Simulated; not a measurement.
# Ni2Ga4Tm2, PBE: a self-consistent calculation at fixed positions

Program: an electronic-structure code (development build), plane waves with its own PAW datasets. The cell is a known structure type with other elements put in, then strained and with its atoms displaced. It was generated, and needn't be a real material.

## Input

Lengths are in Å, energies in eV and positions fractional. Keys for the starting density, mixing and convergence are left out.

```yaml
crystal:
  lattice:
    - [4.252754, 0.017697, -0.01034]
    - [2.106096, -4.913212, 0.005749]
    - [0.015612, 0.014387, -6.458695]
  atoms:
    - { symbol: Ni, position: [0.792403, 0.400731, 0.742484], spin: 2.0 }
    - { symbol: Ni, position: [0.198433, 0.602491, 0.246717], spin: 2.0 }
    - { symbol: Ga, position: [0.369211, 0.252816, 0.94321] }
    - { symbol: Ga, position: [0.633624, 0.744466, 0.44077] }
    - { symbol: Ga, position: [0.636539, 0.728637, 0.059174] }
    - { symbol: Ga, position: [0.369156, 0.265268, 0.563335] }
    - { symbol: Tm, position: [0.078122, 0.824802, 0.74497], spin: 2.0 }
    - { symbol: Tm, position: [0.908423, 0.177276, 0.251582], spin: 2.0 }
kpoints:
  mp_grid: { grid: [5, 4, 3], shift: [0.0, 0.0, 0.5] }
magnetization:
  spin_polarized: true
scf:
  occupations: { method: fermi_dirac }
hamiltonian:
  pseudopotentials: { kind: paw }
  xc: pbe
basis:
  ecutwfc: 420
```

## Result

- Free energy: -52639.1460 eV per cell, -6579.8932 eV per atom (its zero depends on the PAW datasets)
- Energy extrapolated to zero smearing: -52638.8829 eV per cell
- Valence electrons: 134
- k-points at the start of the run: 31
- Spin: collinear
- Total spin moment of the cell: about 3.0 μB

Electrons near each atom are the smooth valence density's integral over a sphere (radii in Å: Ni 1.38, Ga 1.40, Tm 1.40). The spheres may overlap, only waves up to 11 Å⁻¹ are summed, and the values aren't ionic charges. The spin moments are the program's own, from other spheres that don't overlap.

| Atom | Electrons | Spin moment, μB |
|---|---|---|
| Ni 1 | 17.77 | 0.03 |
| Ni 2 | 17.76 | 0.03 |
| Ga 3 | 12.27 | 0.00 |
| Ga 4 | 12.30 | 0.00 |
| Ga 5 | 12.28 | 0.00 |
| Ga 6 | 12.31 | 0.00 |
| Tm 7 | 20.95 | 1.45 |
| Tm 8 | 20.94 | 1.45 |

Long-wave Fourier components of the smooth valence density, as its integral over the cell times exp(-iG·r), in electrons:

| h k l | d, Å | Re | Im |
|---|---|---|---|
| 0 0 1 | 6.459 | -1.14 | 0.09 |
| 0 1 0 | 4.922 | -11.7 | 0.10 |
| 0 1 -1 | 3.923 | -1.12 | -0.24 |
| 1 0 0 | 3.916 | 12.0 | 1.94 |
| 0 1 1 | 3.906 | 0.69 | 0.20 |
| 1 1 0 | 3.892 | 11.6 | 1.26 |
| 1 0 1 | 3.358 | -0.71 | -1.07 |
| 1 0 -1 | 3.339 | -0.62 | -0.49 |
| 1 1 1 | 3.338 | -2.03 | -0.40 |
| 1 1 -1 | 3.330 | 0.42 | 0.03 |
| 0 0 2 | 3.229 | -33.2 | -3.20 |
| 0 1 -2 | 2.705 | 5.68 | -2.22 |
| 0 1 2 | 2.695 | 5.99 | 2.17 |
| 1 -1 0 | 2.608 | 4.06 | -1.62 |

This state isn't known to be the ground state. An open f shell has many self-consistent states, and a run often ends in a higher one.
